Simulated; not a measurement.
# Cl6ZrV, PBE: a self-consistent calculation at fixed positions

Program: an electronic-structure code (development build), plane waves with its own PAW datasets. The cell is a known structure type with other elements put in, then strained and with its atoms displaced. It was generated, and needn't be a real material.

## Input

Lengths are in Å, energies in eV and positions fractional. Keys for the starting density, mixing and convergence are left out.

```yaml
crystal:
  lattice:
    - [0.008633, 5.104521, 5.146431]
    - [5.119285, -0.016875, 5.171939]
    - [5.119236, 5.129979, -0.016826]
  atoms:
    - { symbol: Cl, position: [0.242013, 0.773236, 0.224606] }
    - { symbol: Cl, position: [0.281418, 0.740989, 0.755604] }
    - { symbol: Cl, position: [0.744024, 0.234983, 0.731569] }
    - { symbol: Cl, position: [0.723911, 0.280155, 0.211671] }
    - { symbol: Cl, position: [0.265606, 0.226817, 0.761968] }
    - { symbol: Cl, position: [0.774873, 0.731776, 0.239346] }
    - { symbol: Zr, position: [0.006313, 0.971914, 0.03938] }
    - { symbol: V, position: [0.474123, 0.50875, 0.483355] }
kpoints:
  mp_grid: { grid: [3, 3, 3], shift: [0.0, 0.0, 0.5] }
magnetization:
  spin_polarized: false
scf:
  occupations: { method: fermi_dirac }
  lower_state_search: "off"
hamiltonian:
  pseudopotentials: { kind: paw }
  xc: pbe
basis:
  ecutwfc: 420
```

## Result

- Free energy: -13582.1694 eV per cell, -1697.7712 eV per atom (its zero depends on the PAW datasets)
- Energy extrapolated to zero smearing: -13581.9906 eV per cell
- Valence electrons: 67
- k-points at the start of the run: 14
- Spin: not polarised

Electrons near each atom are the smooth valence density's integral over a sphere (radii in Å: Cl 1.28, Zr 1.40, V 1.40). The spheres may overlap, only waves up to 11 Å⁻¹ are summed, and the values aren't ionic charges.

| Atom | Electrons |
|---|---|
| Cl 1 | 6.38 |
| Cl 2 | 6.18 |
| Cl 3 | 6.15 |
| Cl 4 | 6.21 |
| Cl 5 | 6.19 |
| Cl 6 | 6.22 |
| Zr 7 | 10.01 |
| V 8 | 11.59 |

Long-wave Fourier components of the smooth valence density, as its integral over the cell times exp(-iG·r), in electrons:

| h k l | d, Å | Re | Im |
|---|---|---|---|
| 0 0 1 | 5.947 | 0.76 | -3.01 |
| 0 1 0 | 5.947 | -1.67 | 2.16 |
| 1 1 1 | 5.921 | -0.61 | -3.31 |
| 1 0 0 | 5.908 | -3.26 | -2.08 |
| 1 1 0 | 5.168 | 30.2 | 1.64 |
| 1 0 1 | 5.126 | 29.2 | -2.32 |
| 0 1 1 | 5.115 | 30.1 | 2.14 |
| 0 1 -1 | 3.654 | 6.56 | 0.38 |
| 1 2 1 | 3.638 | 7.08 | 2.36 |
| 1 0 -1 | 3.632 | 7.37 | 3.32 |
| 2 1 1 | 3.624 | 6.33 | 1.68 |
| 1 1 2 | 3.624 | 7.38 | -3.25 |
| 1 -1 0 | 3.618 | 7.18 | -2.80 |
| 1 2 0 | 3.119 | -1.96 | 1.46 |

This state isn't known to be the ground state.
